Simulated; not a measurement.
# Na2O2, a composed functional: a self-consistent calculation at fixed positions

Program: an electronic-structure code (development build), plane waves with its own PAW datasets. The cell is a known structure type with other elements put in, at an estimated volume. It was generated, and needn't be a real material.

## Input

Lengths are in Å, energies in eV and positions fractional. Keys for the starting density, mixing and convergence are left out.

```yaml
crystal:
  lattice:
    - [3.377713, 0.0, 0.0]
    - [-1.688856, 2.925187, 0.0]
    - [0.0, 0.0, 5.485131]
  atoms:
    - { symbol: Na, position: [0.33333, 0.66667, 0.0] }
    - { symbol: Na, position: [0.66666, 0.33333, 0.5] }
    - { symbol: O, position: [0.33333, 0.66667, 0.3775] }
    - { symbol: O, position: [0.66666, 0.33333, 0.8775] }
kpoints:
  mp_grid: { grid: [4, 4, 2], shift: [0, 0, 0] }
magnetization:
  spin_polarized: false
scf:
  occupations: { method: fermi_dirac }
hamiltonian:
  pseudopotentials: { kind: paw }
  xc:
    exchange: pbe
    correlation: pbe
    exx: { coeff: 0.159, omega: 0.256 }
basis:
  ecutwfc: 420
```

## Result

The hybrid ran on the mesh above. Its free energy and density were then corrected to a 6×6×4 mesh, by adding the change that a PBE run showed between the two meshes.

- Free energy: -4102.0852 eV per cell, -1025.5213 eV per atom (its zero depends on the PAW datasets)
- Valence electrons: 30
- k-points at the start of the run: 8
- Spin: not polarised

Electrons near each atom are the smooth valence density's integral over a sphere (radii in Å: Na 1.40, O 0.95). The spheres may overlap, only waves up to 11 Å⁻¹ are summed, and the values aren't ionic charges.

| Atom | Electrons |
|---|---|
| Na 1 | 8.96 |
| Na 2 | 8.96 |
| O 3 | 5.45 |
| O 4 | 5.45 |

Long-wave Fourier components of the smooth valence density, as the integral over the cell of the density times exp(-iG·r), in electrons:

| h k l | d, Å | Re | Im |
|---|---|---|---|
| 0 1 0 | 2.925 | -11.0 | 0.00 |
| 1 0 0 | 2.925 | -11.0 | 0.00 |
| 1 -1 0 | 2.925 | -11.0 | 0.00 |
| 0 0 2 | 2.743 | 13.1 | 8.39 |
| 0 1 1 | 2.581 | 4.78 | 5.89 |
| 0 1 -1 | 2.581 | -4.78 | 5.89 |
| 1 0 1 | 2.581 | -4.78 | -5.89 |
| 1 0 -1 | 2.581 | 4.78 | -5.89 |
| 1 -1 1 | 2.581 | 4.78 | 5.89 |
| 1 -1 -1 | 2.581 | -4.78 | 5.89 |
| 0 1 2 | 2.001 | -5.46 | -2.92 |
| 0 1 -2 | 2.001 | -5.46 | 2.92 |
| 1 0 2 | 2.001 | -5.46 | -2.92 |
| 1 0 -2 | 2.001 | -5.46 | 2.92 |

This state isn't known to be the ground state.
